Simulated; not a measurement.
# NbH6GdBa2, PBE: a self-consistent calculation at fixed positions

Program: an electronic-structure code (development build), plane waves with its own PAW datasets. The cell is a known structure type with other elements put in, then strained and with its atoms displaced. It was generated, and needn't be a real material.

## Input

Lengths are in Å, energies in eV and positions fractional. Keys for the starting density, mixing and convergence are left out.

```yaml
crystal:
  lattice:
    - [0.075839, 5.718696, 0.025069]
    - [5.840274, 0.075839, 0.030918]
    - [2.9361, 2.879465, -4.073979]
  atoms:
    - { symbol: Nb, position: [0.484404, 0.497102, 0.976687] }
    - { symbol: H, position: [0.267754, 0.278809, 0.455334] }
    - { symbol: H, position: [0.725472, 0.730514, 0.522982] }
    - { symbol: Gd, position: [0.03153, 0.015655, 0.016568] }
    - { symbol: H, position: [0.286627, 0.237156, 0.038505] }
    - { symbol: H, position: [0.278322, 0.714525, 0.987047] }
    - { symbol: H, position: [0.700799, 0.734944, 0.012917] }
    - { symbol: H, position: [0.691519, 0.312272, 0.033916] }
    - { symbol: Ba, position: [0.727657, 0.245959, 0.525503] }
    - { symbol: Ba, position: [0.298839, 0.783593, 0.480574] }
kpoints:
  mp_grid: { grid: [4, 4, 5], shift: [0.5, 0.5, 0.5] }
magnetization:
  spin_polarized: false
scf:
  occupations: { method: fermi_dirac }
  lower_state_search: "off"
hamiltonian:
  pseudopotentials: { kind: paw }
  xc: pbe
basis:
  ecutwfc: 420
```

## Result

- Free energy: -25872.7408 eV per cell, -2587.2741 eV per atom (its zero depends on the PAW datasets)
- Energy extrapolated to zero smearing: -25872.2627 eV per cell
- Valence electrons: 57
- k-points at the start of the run: 40
- Spin: not polarised

Electrons near each atom are the smooth valence density's integral over a sphere (radii in Å: Nb 1.40, H 0.66, Gd 1.40, Ba 1.40). The spheres may overlap, only waves up to 11 Å⁻¹ are summed, and the values aren't ionic charges.

| Atom | Electrons |
|---|---|
| Nb 1 | 11.82 |
| H 2 | 0.67 |
| H 3 | 0.72 |
| Gd 4 | 16.01 |
| H 5 | 0.78 |
| H 6 | 0.74 |
| H 7 | 0.65 |
| H 8 | 0.76 |
| Ba 9 | 7.46 |
| Ba 10 | 7.48 |

Long-wave Fourier components of the smooth valence density, as its integral over the cell times exp(-iG·r), in electrons:

| h k l | d, Å | Re | Im |
|---|---|---|---|
| 0 1 0 | 4.780 | 4.71 | -1.66 |
| 0 1 1 | 4.733 | 3.22 | -4.42 |
| 1 0 0 | 4.709 | -0.02 | -3.62 |
| 1 0 1 | 4.672 | 3.83 | -6.68 |
| 1 1 1 | 4.139 | 12.2 | -0.60 |
| 0 0 1 | 4.102 | 13.0 | -0.33 |
| 1 -1 0 | 4.032 | 13.2 | -0.94 |
| 1 1 0 | 2.934 | 21.2 | -3.48 |
| 0 2 1 | 2.919 | 21.6 | -2.89 |
| 1 1 2 | 2.894 | 19.8 | -3.76 |
| 1 -1 1 | 2.877 | 21.2 | -1.27 |
| 1 -1 -1 | 2.874 | 21.6 | -0.32 |
| 2 0 1 | 2.858 | 19.6 | -3.72 |
| 1 2 1 | 2.512 | 0.90 | -5.27 |

This state isn't known to be the ground state.
